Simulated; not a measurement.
# Se4Tb2Na2, PBE: a self-consistent calculation at fixed positions

Program: an electronic-structure code (development build), plane waves with its own PAW datasets. The cell is a known structure type with other elements put in, then strained and with its atoms displaced. It was generated, and needn't be a real material.

## Input

Lengths are in Å, energies in eV and positions fractional. Keys for the starting density, mixing and convergence are left out.

```yaml
crystal:
  lattice:
    - [1.831448, 3.127833, -0.062744]
    - [-1.790163, 3.103997, -0.005402]
    - [-0.253486, -0.173927, 16.270404]
  atoms:
    - { symbol: Se, position: [0.340823, 0.404941, 0.14066] }
    - { symbol: Se, position: [0.69884, 0.645566, 0.648297] }
    - { symbol: Se, position: [0.337343, 0.260025, 0.365447] }
    - { symbol: Se, position: [0.721502, 0.737614, 0.888933] }
    - { symbol: Tb, position: [0.980363, 0.98667, 0.240436] }
    - { symbol: Tb, position: [0.999247, 0.069622, 0.746955] }
    - { symbol: Na, position: [0.999213, 0.976891, 0.013392] }
    - { symbol: Na, position: [0.020132, 0.920636, 0.484934] }
kpoints:
  mp_grid: { grid: [6, 6, 2], shift: [0.0, 0.0, 0.0] }
magnetization:
  spin_polarized: false
scf:
  occupations: { method: fermi_dirac }
  lower_state_search: "off"
hamiltonian:
  pseudopotentials: { kind: paw }
  xc: pbe
basis:
  ecutwfc: 420
```

## Result

- Free energy: -44734.9605 eV per cell, -5591.8701 eV per atom (its zero depends on the PAW datasets)
- Energy extrapolated to zero smearing: -44734.1798 eV per cell
- Valence electrons: 120
- k-points at the start of the run: 40
- Spin: not polarised

Electrons near each atom are the smooth valence density's integral over a sphere (radii in Å: Se 1.40, Tb 1.40, Na 1.40). The spheres may overlap, only waves up to 11 Å⁻¹ are summed, and the values aren't ionic charges.

| Atom | Electrons |
|---|---|
| Se 1 | 15.35 |
| Se 2 | 15.31 |
| Se 3 | 15.09 |
| Se 4 | 14.95 |
| Tb 5 | 17.13 |
| Tb 6 | 17.12 |
| Na 7 | 8.40 |
| Na 8 | 8.26 |

Long-wave Fourier components of the smooth valence density, as its integral over the cell times exp(-iG·r), in electrons:

| h k l | d, Å | Re | Im |
|---|---|---|---|
| 0 0 1 | 16.262 | 3.00 | -2.75 |
| 0 0 2 | 8.131 | -24.6 | -1.92 |
| 0 0 3 | 5.420 | 3.61 | -2.09 |
| 0 0 4 | 4.065 | -5.89 | 18.3 |
| 0 0 5 | 3.252 | -5.50 | 0.37 |
| 1 0 0 | 3.147 | 20.1 | 3.39 |
| 1 1 0 | 3.115 | 9.11 | 6.46 |
| 0 1 0 | 3.113 | 17.8 | 2.67 |
| 1 0 -1 | 3.112 | 30.0 | -0.46 |
| 1 1 -1 | 3.072 | -28.2 | 11.9 |
| 1 0 1 | 3.068 | -27.4 | 7.22 |
| 0 1 1 | 3.067 | -21.6 | 4.01 |
| 0 1 -1 | 3.048 | 20.1 | 5.10 |
| 1 1 1 | 3.048 | 32.5 | -1.84 |

This state isn't known to be the ground state.
